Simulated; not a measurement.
# O7Be2Ge2, r2SCAN: a self-consistent calculation at fixed positions

Program: an electronic-structure code (development build), plane waves with its own PAW datasets. The cell is a known structure type with other elements put in, at an estimated volume. It was generated, and needn't be a real material.

## Input

Lengths are in Å, energies in eV and positions fractional. Keys for the starting density, mixing and convergence are left out.

```yaml
crystal:
  lattice:
    - [3.068841, 3.915255, 0.0]
    - [3.068841, -3.915255, 0.0]
    - [1.037618, 0.0, -4.137034]
  atoms:
    - { symbol: O, position: [0.0, 0.0, 0.0] }
    - { symbol: O, position: [0.388, 0.078, 0.29] }
    - { symbol: O, position: [0.922, 0.612, 0.71] }
    - { symbol: O, position: [0.612, 0.922, 0.71] }
    - { symbol: O, position: [0.078, 0.388, 0.29] }
    - { symbol: Be, position: [0.306, 0.694, 0.5] }
    - { symbol: Be, position: [0.694, 0.306, 0.5] }
    - { symbol: Ge, position: [0.217, 0.217, 0.105] }
    - { symbol: Ge, position: [0.783, 0.783, 0.895] }
    - { symbol: O, position: [0.405, 0.405, 0.778] }
    - { symbol: O, position: [0.595, 0.595, 0.222] }
kpoints:
  mp_grid: { grid: [4, 4, 4], shift: [0.0, 0.0, 0.0] }
magnetization:
  spin_polarized: false
scf:
  occupations: { method: fermi_dirac }
  lower_state_search: "off"
hamiltonian:
  pseudopotentials: { kind: paw }
  xc: r2scan
basis:
  ecutwfc: 500
```

## Result

- Free energy: -12757.4631 eV per cell, -1159.7694 eV per atom (its zero depends on the PAW datasets)
- Energy extrapolated to zero smearing: -12757.3279 eV per cell
- Valence electrons: 74
- k-points at the start of the run: 24
- Spin: not polarised

Electrons near each atom are the smooth valence density's integral over a sphere (radii in Å: O 0.95, Be 1.31, Ge 1.40). The spheres may overlap, only waves up to 11 Å⁻¹ are summed, and the values aren't ionic charges.

| Atom | Electrons |
|---|---|
| O 1 | 6.42 |
| O 2 | 6.08 |
| O 3 | 6.08 |
| O 4 | 6.08 |
| O 5 | 6.08 |
| Be 6 | 2.10 |
| Be 7 | 2.10 |
| Ge 8 | 19.46 |
| Ge 9 | 19.46 |
| O 10 | 5.92 |
| O 11 | 5.92 |

Long-wave Fourier components of the smooth valence density, as its integral over the cell times exp(-iG·r), in electrons:

| h k l | d, Å | Re | Im |
|---|---|---|---|
| 0 1 0 | 4.739 | 1.86 | 0.00 |
| 1 0 0 | 4.739 | 1.86 | 0.00 |
| 0 0 1 | 4.137 | 17.6 | 0.00 |
| 1 -1 0 | 3.915 | 28.1 | 0.00 |
| 0 1 1 | 3.467 | -10.5 | 0.00 |
| 1 0 1 | 3.467 | -10.5 | 0.00 |
| 1 1 0 | 2.977 | -26.5 | 0.00 |
| 0 1 -1 | 2.855 | 22.0 | 0.00 |
| 1 0 -1 | 2.855 | 22.0 | 0.00 |
| 1 -1 1 | 2.844 | 22.6 | 0.00 |
| 1 -1 -1 | 2.844 | 22.6 | 0.00 |
| 1 1 1 | 2.755 | -20.5 | 0.00 |
| 1 -2 0 | 2.390 | -0.25 | 0.00 |
| 2 -1 0 | 2.390 | -0.25 | 0.00 |

This state isn't known to be the ground state.
